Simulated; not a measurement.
# YCr, HSE06: a self-consistent calculation at fixed positions

Program: an electronic-structure code (development build), plane waves with its own PAW datasets. The cell is a known structure type with other elements put in, then strained and with its atoms displaced. It was generated, and needn't be a real material.

## Input

Lengths are in Å, energies in eV and positions fractional. Keys for the starting density, mixing and convergence are left out.

```yaml
crystal:
  lattice:
    - [0.098974, 2.761218, 2.841075]
    - [2.832388, 0.144787, 2.795262]
    - [2.835392, 2.718408, 0.141784]
  atoms:
    - { symbol: "Y", position: [0.989722, 0.036173, 0.957679], spin: 0.0 }
    - { symbol: Cr, position: [0.530903, 0.489816, 0.478456], spin: 2.1 }
  symmetry: { detect: false, time_reversal: true }
kpoints:
  mp_grid: { grid: [3, 4, 4], shift: [0, 0, 0] }
magnetization:
  spin_polarized: true
scf:
  occupations: { method: gaussian, width: 0.0129 }
hamiltonian:
  pseudopotentials: { kind: paw }
  xc: hse06
basis:
  ecutwfc: 420
```

## Result

The hybrid ran on the mesh above. Its free energy and density were then corrected to a 6×6×6 mesh, by adding the change that a PBE run showed between the two meshes.

- Free energy: -7225.8492 eV per cell, -3612.9246 eV per atom (its zero depends on the PAW datasets)
- Valence electrons: 25
- k-points at the start of the run: 26
- Spin: collinear
- Total spin moment of the cell: about 3.9 μB

Electrons near each atom are the smooth valence density's integral over a sphere (radii in Å: Y 1.40, Cr 1.40). The spheres may overlap, only waves up to 11 Å⁻¹ are summed, and the values aren't ionic charges. The spin moments are the program's own, from other spheres that don't overlap.

| Atom | Electrons | Spin moment, μB |
|---|---|---|
| Y 1 | 9.13 | 0.03 |
| Cr 2 | 13.39 | 3.65 |

Long-wave Fourier components of the smooth valence density, as its integral over the cell times exp(-iG·r), in electrons:

| h k l | d, Å | Re | Im |
|---|---|---|---|
| 1 1 1 | 3.303 | -4.23 | 0.55 |
| 1 0 0 | 3.151 | -4.03 | 2.24 |
| 0 0 1 | 3.082 | -4.28 | 0.13 |
| 0 1 0 | 3.074 | -4.29 | -1.83 |
| 0 1 1 | 2.782 | 13.4 | 1.95 |
| 1 1 0 | 2.741 | 13.3 | -1.90 |
| 1 0 1 | 2.661 | 12.8 | 0.92 |
| 1 2 1 | 1.985 | 9.46 | 0.11 |
| 2 1 1 | 1.978 | 9.27 | -0.79 |
| 1 1 2 | 1.958 | 9.07 | 1.91 |
| 1 0 -1 | 1.921 | 8.72 | -2.62 |
| 1 -1 0 | 1.890 | 8.56 | -0.88 |
| 0 1 -1 | 1.847 | 8.27 | -1.58 |
| 1 2 2 | 1.712 | -3.49 | -0.83 |

This state isn't known to be the ground state.
